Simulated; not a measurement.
# Al8Ag8Te16, PBE: a self-consistent calculation at fixed positions

Program: an electronic-structure code (development build), plane waves with its own PAW datasets. The cell is a crystal's, with a point defect. It was generated, and needn't be a real material.

## Input

Lengths are in Å, energies in eV and positions fractional. Keys for the starting density, mixing and convergence are left out.

```yaml
crystal:
  lattice:
    - [-3.183672, 3.076521, 5.810369]
    - [9.300432, 2.872718, 5.785473]
    - [2.979869, 9.197466, -5.901752]
  atoms:
    - { symbol: Al, position: [0.999023, 0.257717, 0.253726] }
    - { symbol: Al, position: [0.500891, 0.748592, 0.24747] }
    - { symbol: Al, position: [0.49886, 0.252411, 0.750009] }
    - { symbol: Al, position: [0.998063, 0.742408, 0.746408] }
    - { symbol: Al, position: [0.000423, 0.373148, 0.873156] }
    - { symbol: Al, position: [0.501033, 0.870184, 0.878696] }
    - { symbol: Al, position: [0.499089, 0.368161, 0.366847] }
    - { symbol: Al, position: [0.009119, 0.874184, 0.375418] }
    - { symbol: Ag, position: [0.008175, 0.997757, 0.000237] }
    - { symbol: Ag, position: [0.499738, 0.500456, 0.996659] }
    - { symbol: Ag, position: [0.488591, 0.005179, 0.493207] }
    - { symbol: Ag, position: [0.006602, 0.494148, 0.500962] }
    - { symbol: Ag, position: [0.99618, 0.121037, 0.627003] }
    - { symbol: Ag, position: [0.502815, 0.624099, 0.620337] }
    - { symbol: Te, position: [0.492189, 0.122715, 0.125247] }
    - { symbol: Ag, position: [0.992257, 0.624464, 0.125051] }
    - { symbol: Te, position: [0.118836, 0.188255, 0.063029] }
    - { symbol: Te, position: [0.619627, 0.692505, 0.065163] }
    - { symbol: Te, position: [0.616358, 0.195708, 0.558302] }
    - { symbol: Te, position: [0.129004, 0.682814, 0.562915] }
    - { symbol: Te, position: [0.126454, 0.057374, 0.428217] }
    - { symbol: Te, position: [0.621087, 0.566497, 0.431898] }
    - { symbol: Te, position: [0.6163, 0.062646, 0.932422] }
    - { symbol: Te, position: [0.119405, 0.565594, 0.931698] }
    - { symbol: Te, position: [0.633324, 0.43532, 0.815729] }
    - { symbol: Ag, position: [0.132936, 0.929584, 0.813479] }
    - { symbol: Te, position: [0.129951, 0.432134, 0.31326] }
    - { symbol: Te, position: [0.626433, 0.931387, 0.309254] }
    - { symbol: Te, position: [0.135412, 0.314681, 0.690378] }
    - { symbol: Te, position: [0.630613, 0.823163, 0.698093] }
    - { symbol: Te, position: [0.632747, 0.315104, 0.185622] }
    - { symbol: Te, position: [0.129021, 0.808964, 0.198818] }
kpoints:
  mp_grid: { grid: [3, 2, 2], shift: [0.5, 0.5, 0.5] }
magnetization:
  spin_polarized: false
scf:
  occupations: { method: fermi_dirac }
  lower_state_search: "off"
hamiltonian:
  pseudopotentials: { kind: paw }
  xc: pbe
basis:
  ecutwfc: 420
```

## Result

- Free energy: -176703.8395 eV per cell, -5521.9950 eV per atom (its zero depends on the PAW datasets)
- Energy extrapolated to zero smearing: -176703.6727 eV per cell
- Valence electrons: 432
- k-points at the start of the run: 6
- Spin: not polarised

Electrons near each atom are the smooth valence density's integral over a sphere (radii in Å: Al 1.40, Ag 1.40, Te 1.40). The spheres may overlap, only waves up to 11 Å⁻¹ are summed, and the values aren't ionic charges.

| Atom | Electrons |
|---|---|
| Al 1 | 2.19 |
| Al 2 | 2.23 |
| Al 3 | 2.14 |
| Al 4 | 2.10 |
| Al 5 | 2.14 |
| Al 6 | 2.20 |
| Al 7 | 2.15 |
| Al 8 | 2.22 |
| Ag 9 | 18.15 |
| Ag 10 | 18.25 |
| Ag 11 | 18.24 |
| Ag 12 | 18.26 |
| Ag 13 | 18.10 |
| Ag 14 | 18.21 |
| Te 15 | 14.36 |
| Ag 16 | 18.22 |
| Te 17 | 14.31 |
| Te 18 | 14.33 |
| Te 19 | 14.28 |
| Te 20 | 14.29 |
| Te 21 | 14.31 |
| Te 22 | 14.26 |
| Te 23 | 14.28 |
| Te 24 | 14.28 |
| Te 25 | 14.30 |
| Ag 26 | 18.11 |
| Te 27 | 14.33 |
| Te 28 | 14.31 |
| Te 29 | 14.29 |
| Te 30 | 14.26 |
| Te 31 | 14.34 |
| Te 32 | 14.30 |

Long-wave Fourier components of the smooth valence density, as the integral over the cell of the density times exp(-iG·r), in electrons:

| h k l | d, Å | Re | Im |
|---|---|---|---|
| 0 1 0 | 10.981 | 0.27 | 4.25 |
| 0 0 1 | 10.923 | -0.37 | 3.45 |
| 0 1 1 | 8.608 | 1.44 | 6.60 |
| 0 1 -1 | 7.098 | -0.42 | 0.00 |
| 1 0 0 | 7.045 | 3.91 | -6.08 |
| 1 0 -1 | 6.608 | 1.21 | 2.16 |
| 1 1 0 | 6.520 | 3.33 | -5.63 |
| 1 1 -1 | 5.827 | 6.41 | -6.61 |
| 1 -1 -1 | 5.511 | 54.5 | -54.8 |
| 0 2 0 | 5.491 | 60.2 | -48.1 |
| 1 -1 0 | 5.476 | 2.29 | -3.92 |
| 0 0 2 | 5.462 | 51.9 | -45.6 |
| 1 0 1 | 5.411 | 5.57 | 2.29 |
| 1 1 1 | 5.395 | 53.4 | 52.4 |

This state isn't known to be the ground state.
